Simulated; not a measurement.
# SrGaCSi, a composed functional: a self-consistent calculation at fixed positions

Program: an electronic-structure code (development build), plane waves with its own PAW datasets. The cell is a known structure type with other elements put in, then strained and with its atoms displaced. It was generated, and needn't be a real material.

## Input

Lengths are in Å, energies in eV and positions fractional. Keys for the starting density, mixing and convergence are left out.

```yaml
crystal:
  lattice:
    - [2.122951, 3.679075, -0.005279]
    - [-2.125984, 3.680826, -0.000293]
    - [-0.005956, -0.003842, 5.074735]
  atoms:
    - { symbol: Sr, position: [0.000349, 0.042308, 0.008037] }
    - { symbol: Ga, position: [0.667429, 0.711232, 0.56506] }
    - { symbol: C, position: [0.640652, 0.65847, 0.919193] }
    - { symbol: Si, position: [0.339084, 0.368344, 0.439153] }
kpoints:
  mp_grid: { grid: [3, 3, 2], shift: [0, 0, 0] }
magnetization:
  spin_polarized: false
scf:
  occupations: { method: fermi_dirac, width: 0.0192 }
hamiltonian:
  pseudopotentials: { kind: paw }
  xc: { exchange: pbesol, correlation: pbesol, exx: { coeff: 0.103 } }
basis:
  ecutwfc: 420
```

## Result

The hybrid ran on the mesh above. Its free energy and density were then corrected to a 5×5×4 mesh, by adding the change that a PBEsol run showed between the two meshes.

- Free energy: -8114.6557 eV per cell, -2028.6639 eV per atom (its zero depends on the PAW datasets)
- Valence electrons: 31
- k-points at the start of the run: 10
- Spin: not polarised

Electrons near each atom are the smooth valence density's integral over a sphere (radii in Å: Sr 1.40, Ga 1.40, C 1.06, Si 1.40). The spheres may overlap, only waves up to 11 Å⁻¹ are summed, and the values aren't ionic charges.

| Atom | Electrons |
|---|---|
| Sr 1 | 8.25 |
| Ga 2 | 12.55 |
| C 3 | 3.63 |
| Si 4 | 3.10 |

Long-wave Fourier components of the smooth valence density, as its integral over the cell times exp(-iG·r), in electrons:

| h k l | d, Å | Re | Im |
|---|---|---|---|
| 0 0 1 | 5.075 | -2.30 | 4.75 |
| 0 1 0 | 3.681 | 0.38 | 9.45 |
| 1 1 0 | 3.680 | -3.04 | -9.60 |
| 1 0 0 | 3.678 | -1.96 | 9.53 |
| 1 0 -1 | 2.982 | 12.2 | -2.30 |
| 0 1 1 | 2.982 | 1.12 | -8.27 |
| 1 1 -1 | 2.981 | 6.20 | 4.69 |
| 0 1 -1 | 2.978 | 10.7 | -5.39 |
| 1 1 1 | 2.977 | 14.0 | -1.45 |
| 1 0 1 | 2.974 | 3.56 | -7.36 |
| 0 0 2 | 2.537 | 10.8 | -4.34 |
| 1 2 0 | 2.125 | 9.74 | -4.87 |
| 1 -1 0 | 2.124 | 10.8 | 2.79 |
| 2 1 0 | 2.124 | 10.8 | -2.30 |

This state isn't known to be the ground state.
